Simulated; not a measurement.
# FeK2B2O6, a composed functional: a self-consistent calculation at fixed positions

Program: an electronic-structure code (development build), plane waves with its own PAW datasets. The cell is a known structure type with other elements put in, at an estimated volume. It was generated, and needn't be a real material.

## Input

Lengths are in Å, energies in eV and positions fractional. Keys for the starting density, mixing and convergence are left out.

```yaml
crystal:
  lattice:
    - [2.626259, 4.548811, 0.0]
    - [-2.626259, 4.548811, 0.0]
    - [0.0, -3.032541, 5.805637]
  atoms:
    - { symbol: Fe, position: [0.0, 0.0, 0.0] }
    - { symbol: K, position: [0.20963, 0.20963, 0.62889] }
    - { symbol: K, position: [0.79037, 0.79037, 0.37111] }
    - { symbol: B, position: [0.4033, 0.4034, 0.21] }
    - { symbol: B, position: [0.5967, 0.5966, 0.79] }
    - { symbol: O, position: [0.25359, 0.25359, 0.21267] }
    - { symbol: O, position: [0.70549, 0.25359, 0.21267] }
    - { symbol: O, position: [0.25359, 0.70549, 0.21267] }
    - { symbol: O, position: [0.29451, 0.74641, 0.78733] }
    - { symbol: O, position: [0.74641, 0.74641, 0.78733] }
    - { symbol: O, position: [0.74641, 0.29451, 0.78733] }
kpoints:
  mp_grid: { grid: [4, 4, 3], shift: [0.5, 0.5, 0.5] }
magnetization:
  spin_polarized: true
scf:
  occupations: { method: fermi_dirac }
hamiltonian:
  pseudopotentials: { kind: paw }
  xc: { exchange: { rpbe: 0.86, b88: 0.14 }, correlation: pbe }
basis:
  ecutwfc: 420
```

## Result

- Free energy: -11303.8536 eV per cell, -1027.6231 eV per atom (its zero depends on the PAW datasets)
- Energy extrapolated to zero smearing: -11303.7776 eV per cell
- Valence electrons: 76
- k-points at the start of the run: 24
- Spin: collinear
- Total spin moment of the cell: about 5.0 μB

Electrons near each atom are the smooth valence density's integral over a sphere (radii in Å: Fe 1.40, K 1.40, B 1.15, O 0.95). The spheres may overlap, only waves up to 11 Å⁻¹ are summed, and the values aren't ionic charges. The spin moments are the program's own, from other spheres that don't overlap.

| Atom | Electrons | Spin moment, μB |
|---|---|---|
| Fe 1 | 15.37 | 3.65 |
| K 2 | 7.89 | 0.00 |
| K 3 | 7.89 | 0.00 |
| B 4 | 5.41 | 0.01 |
| B 5 | 5.41 | 0.01 |
| O 6 | 5.82 | 0.12 |
| O 7 | 5.82 | 0.13 |
| O 8 | 5.82 | 0.13 |
| O 9 | 5.82 | 0.13 |
| O 10 | 5.82 | 0.12 |
| O 11 | 5.82 | 0.13 |

Long-wave Fourier components of the smooth valence density, as its integral over the cell times exp(-iG·r), in electrons:

| h k l | d, Å | Re | Im |
|---|---|---|---|
| 0 0 1 | 5.806 | 12.9 | 0.00 |
| 0 1 0 | 4.401 | 10.0 | 0.00 |
| 1 0 0 | 4.401 | 10.0 | 0.00 |
| 1 1 -1 | 4.401 | 10.0 | 0.00 |
| 0 1 -1 | 4.032 | 12.6 | 0.00 |
| 1 0 -1 | 4.032 | 12.6 | 0.00 |
| 1 1 0 | 4.032 | 12.6 | 0.00 |
| 0 1 1 | 3.145 | 4.96 | 0.00 |
| 1 0 1 | 3.145 | 4.96 | 0.00 |
| 1 1 -2 | 3.145 | 4.96 | 0.00 |
| 0 0 2 | 2.903 | -15.3 | 0.00 |
| 0 1 -2 | 2.766 | 28.1 | 0.00 |
| 1 0 -2 | 2.766 | 28.1 | 0.00 |
| 1 1 1 | 2.766 | 28.1 | 0.00 |

This state isn't known to be the ground state.
